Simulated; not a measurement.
# C12Sc4Al12, PBE: a self-consistent calculation at fixed positions

Program: an electronic-structure code (development build), plane waves with its own PAW datasets. The cell is a slab in vacuum. It was generated, and needn't be a real material.

## Input

Lengths are in Å, energies in eV and positions fractional. Keys for the starting density, mixing and convergence are left out.

```yaml
crystal:
  lattice:
    - [3.338056, 0.0, 0.0]
    - [-1.690612, -2.902368, 0.0]
    - [0.0, 0.0, 45.590327]
  atoms:
    - { symbol: C, position: [0.695378, 0.329071, 0.107576] }
    - { symbol: C, position: [0.645984, 0.315072, 0.479541] }
    - { symbol: C, position: [0.351607, 0.687738, 0.290136] }
    - { symbol: C, position: [0.300374, 0.605578, 0.662625] }
    - { symbol: C, position: [0.723952, 0.265935, 0.233866] }
    - { symbol: C, position: [0.722514, 0.257458, 0.6028] }
    - { symbol: C, position: [0.303347, 0.678778, 0.049807] }
    - { symbol: C, position: [0.335116, 0.640961, 0.416646] }
    - { symbol: C, position: [0.632759, 0.297705, 0.356037] }
    - { symbol: C, position: [0.685613, 0.271768, 0.722293] }
    - { symbol: C, position: [0.36791, 0.721816, 0.168778] }
    - { symbol: C, position: [0.283788, 0.688181, 0.535457] }
    - { symbol: Sc, position: [0.976601, 0.00846, 0.012417] }
    - { symbol: Sc, position: [0.951356, 0.038587, 0.384797] }
    - { symbol: Sc, position: [0.05061, 0.110281, 0.200186] }
    - { symbol: Sc, position: [0.077606, 0.053387, 0.566992] }
    - { symbol: Al, position: [0.626586, 0.363346, 0.071305] }
    - { symbol: Al, position: [0.699725, 0.33744, 0.432324] }
    - { symbol: Al, position: [0.338259, 0.682975, 0.251524] }
    - { symbol: Al, position: [0.353489, 0.694429, 0.622437] }
    - { symbol: Al, position: [0.585979, 0.324232, 0.145473] }
    - { symbol: Al, position: [0.70871, 0.313151, 0.522816] }
    - { symbol: Al, position: [0.32703, 0.69319, 0.33544] }
    - { symbol: Al, position: [0.343823, 0.613023, 0.701017] }
    - { symbol: Al, position: [0.650076, 0.199567, 0.288782] }
    - { symbol: Al, position: [0.660142, 0.369372, 0.661523] }
    - { symbol: Al, position: [0.334353, 0.701286, 0.103058] }
    - { symbol: Al, position: [0.379434, 0.642347, 0.472582] }
kpoints:
  mp_grid: { grid: [6, 6, 1], shift: [0.5, 0.0, 0.0] }
magnetization:
  spin_polarized: false
scf:
  occupations: { method: fermi_dirac, width: 0.0487 }
  lower_state_search: "off"
hamiltonian:
  pseudopotentials: { kind: paw }
  xc: pbe
basis:
  ecutwfc: 420
```

## Result

- Free energy: -17994.8902 eV per cell, -642.6747 eV per atom (its zero depends on the PAW datasets)
- Energy extrapolated to zero smearing: -17994.8645 eV per cell
- Valence electrons: 128
- k-points at the start of the run: 18
- Spin: not polarised

Electrons near each atom are the smooth valence density's integral over a sphere (radii in Å: C 1.06, Sc 1.40, Al 1.40). The spheres may overlap, only waves up to 11 Å⁻¹ are summed, and the values aren't ionic charges.

| Atom | Electrons |
|---|---|
| C 1 | 4.50 |
| C 2 | 4.13 |
| C 3 | 4.41 |
| C 4 | 4.43 |
| C 5 | 3.93 |
| C 6 | 3.79 |
| C 7 | 3.69 |
| C 8 | 3.91 |
| C 9 | 3.85 |
| C 10 | 3.38 |
| C 11 | 3.74 |
| C 12 | 4.01 |
| Sc 13 | 9.36 |
| Sc 14 | 9.94 |
| Sc 15 | 9.81 |
| Sc 16 | 9.78 |
| Al 17 | 3.42 |
| Al 18 | 2.87 |
| Al 19 | 3.46 |
| Al 20 | 3.13 |
| Al 21 | 2.99 |
| Al 22 | 3.22 |
| Al 23 | 2.62 |
| Al 24 | 3.00 |
| Al 25 | 3.68 |
| Al 26 | 3.33 |
| Al 27 | 3.34 |
| Al 28 | 3.06 |

Long-wave Fourier components of the smooth valence density, as its integral over the cell times exp(-iG·r), in electrons:

| h k l | d, Å | Re | Im |
|---|---|---|---|
| 0 0 1 | 45.590 | -24.0 | -31.9 |
| 0 0 2 | 22.795 | 7.99 | -24.7 |
| 0 0 3 | 15.197 | 9.69 | -2.72 |
| 0 0 4 | 11.398 | -0.55 | -0.64 |
| 0 0 5 | 9.118 | 17.6 | 0.20 |
| 0 0 6 | 7.598 | -0.58 | -25.6 |
| 0 0 7 | 6.513 | 5.62 | 2.41 |
| 0 0 8 | 5.699 | -0.33 | -2.60 |
| 0 0 9 | 5.066 | 2.89 | -4.75 |
| 0 0 10 | 4.559 | 11.6 | 5.35 |
| 0 0 11 | 4.145 | 10.4 | -23.6 |
| 0 0 12 | 3.799 | -4.68 | 0.45 |
| 0 0 13 | 3.507 | -2.49 | -6.25 |
| 0 0 14 | 3.256 | 3.07 | -4.33 |

This state isn't known to be the ground state.
